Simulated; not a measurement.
# Sr6N4, PBE: a self-consistent calculation at fixed positions

Program: an electronic-structure code (development build), plane waves with its own PAW datasets. The cell is disordered. It was generated, and needn't be a real material.

## Input

Lengths are in Å, energies in eV and positions fractional. Keys for the starting density, mixing and convergence are left out.

```yaml
crystal:
  lattice:
    - [6.385015, -1.737272, 0.05939]
    - [1.821847, 5.140627, -1.651445]
    - [-0.265759, -0.365835, 6.655499]
  atoms:
    - { symbol: Sr, position: [0.708034, 0.722651, 0.044221] }
    - { symbol: Sr, position: [0.713594, 0.135594, 0.712401] }
    - { symbol: Sr, position: [0.334104, 0.321275, 0.061509] }
    - { symbol: Sr, position: [0.145735, 0.911067, 0.243844] }
    - { symbol: Sr, position: [0.656092, 0.541119, 0.457585] }
    - { symbol: Sr, position: [0.091025, 0.469658, 0.680388] }
    - { symbol: "N", position: [0.091936, 0.954195, 0.829605] }
    - { symbol: "N", position: [0.383886, 0.740315, 0.841508] }
    - { symbol: "N", position: [0.279971, 0.772891, 0.552036] }
    - { symbol: "N", position: [0.387974, 0.240163, 0.429963] }
kpoints:
  mp_grid: { grid: [3, 4, 3], shift: [0.0, 0.0, 0.5] }
magnetization:
  spin_polarized: false
scf:
  occupations: { method: fermi_dirac }
  lower_state_search: "off"
hamiltonian:
  pseudopotentials: { kind: paw }
  xc: pbe
basis:
  ecutwfc: 420
```

## Result

- Free energy: -22793.5602 eV per cell, -2279.3560 eV per atom (its zero depends on the PAW datasets)
- Energy extrapolated to zero smearing: -22793.4166 eV per cell
- Valence electrons: 80
- k-points at the start of the run: 19
- Spin: not polarised

Electrons near each atom are the smooth valence density's integral over a sphere (radii in Å: Sr 1.40, N 1.02). The spheres may overlap, only waves up to 11 Å⁻¹ are summed, and the values aren't ionic charges.

| Atom | Electrons |
|---|---|
| Sr 1 | 8.17 |
| Sr 2 | 8.11 |
| Sr 3 | 8.13 |
| Sr 4 | 8.15 |
| Sr 5 | 8.19 |
| Sr 6 | 8.22 |
| N 7 | 4.42 |
| N 8 | 4.44 |
| N 9 | 4.39 |
| N 10 | 4.56 |

Long-wave Fourier components of the smooth valence density, as its integral over the cell times exp(-iG·r), in electrons:

| h k l | d, Å | Re | Im |
|---|---|---|---|
| 1 0 0 | 6.601 | -4.91 | -8.77 |
| 0 0 1 | 6.245 | -1.57 | 7.14 |
| 0 1 0 | 5.323 | -2.79 | 5.00 |
| 0 1 -1 | 5.012 | 3.85 | 5.05 |
| 1 0 1 | 4.559 | -1.99 | 3.29 |
| 1 0 -1 | 4.515 | 3.55 | -4.72 |
| 1 1 0 | 4.289 | 4.50 | -0.59 |
| 1 1 -1 | 4.105 | -1.99 | -1.32 |
| 1 -1 0 | 4.012 | 6.19 | -6.12 |
| 1 -1 1 | 3.888 | -3.53 | -12.3 |
| 0 1 1 | 3.491 | 5.21 | 2.79 |
| 2 0 0 | 3.301 | -13.4 | -9.43 |
| 0 1 -2 | 3.234 | -8.87 | -2.29 |
| 1 1 1 | 3.152 | -7.66 | 4.18 |

This state isn't known to be the ground state.
